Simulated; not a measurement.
# Ba, a composed functional: a self-consistent calculation at fixed positions

Program: an electronic-structure code (development build), plane waves with its own PAW datasets. The system is an isolated atom, molecule or cluster in a periodic box.

## Input

Lengths are in Å, energies in eV and positions fractional. Keys for the starting density, mixing and convergence are left out.

```yaml
crystal:
  lattice:
    - [9.058393, 0.0, 0.0]
    - [0.0, 11.170578, 0.0]
    - [0.0, 0.0, 9.856375]
  atoms:
    - { symbol: Ba, position: [0.110297, 0.420246, 0.842634] }
kpoints:
  mp_grid: { grid: [1, 1, 1], shift: [0.0, 0.0, 0.0] }
magnetization:
  spin_polarized: false
scf:
  occupations: { method: gaussian, width: 0.061 }
  lower_state_search: "off"
hamiltonian:
  pseudopotentials: { kind: paw }
  xc: { exchange: { slater: 0.43, b88: 0.57 }, correlation: pbe }
basis:
  ecutwfc: 420
```

## Result

- Free energy: -5860.2612 eV per cell, -5860.2612 eV per atom (its zero depends on the PAW datasets)
- Energy extrapolated to zero smearing: -5860.2612 eV per cell
- Valence electrons: 10
- k-points at the start of the run: 1
- Spin: not polarised

Electrons near each atom are the smooth valence density's integral over a sphere (radii in Å: Ba 1.40). The spheres may overlap, only waves up to 11 Å⁻¹ are summed, and the values aren't ionic charges.

| Atom | Electrons |
|---|---|
| Ba 1 | 7.19 |

Long-wave Fourier components of the smooth valence density, as its integral over the cell times exp(-iG·r), in electrons:

| h k l | d, Å | Re | Im |
|---|---|---|---|
| 0 1 0 | 11.171 | -7.82 | -4.28 |
| 0 0 1 | 9.856 | 4.74 | 7.20 |
| 1 0 0 | 9.058 | 6.43 | -5.34 |
| 0 1 1 | 7.391 | -0.63 | -7.77 |
| 0 1 -1 | 7.391 | -6.89 | 3.65 |
| 1 1 0 | 7.036 | -7.45 | 1.45 |
| 1 -1 0 | 7.036 | -2.79 | 7.06 |
| 1 0 1 | 6.670 | 7.06 | 2.15 |
| 1 0 -1 | 6.670 | -0.82 | -7.34 |
| 1 1 1 | 5.726 | -4.74 | -4.85 |
| 1 1 -1 | 5.726 | -2.58 | 6.27 |
| 1 -1 1 | 5.726 | -6.63 | 1.38 |
| 1 -1 -1 | 5.726 | 3.89 | 5.55 |
| 0 2 0 | 5.585 | 3.62 | 5.67 |

This state isn't known to be the ground state.
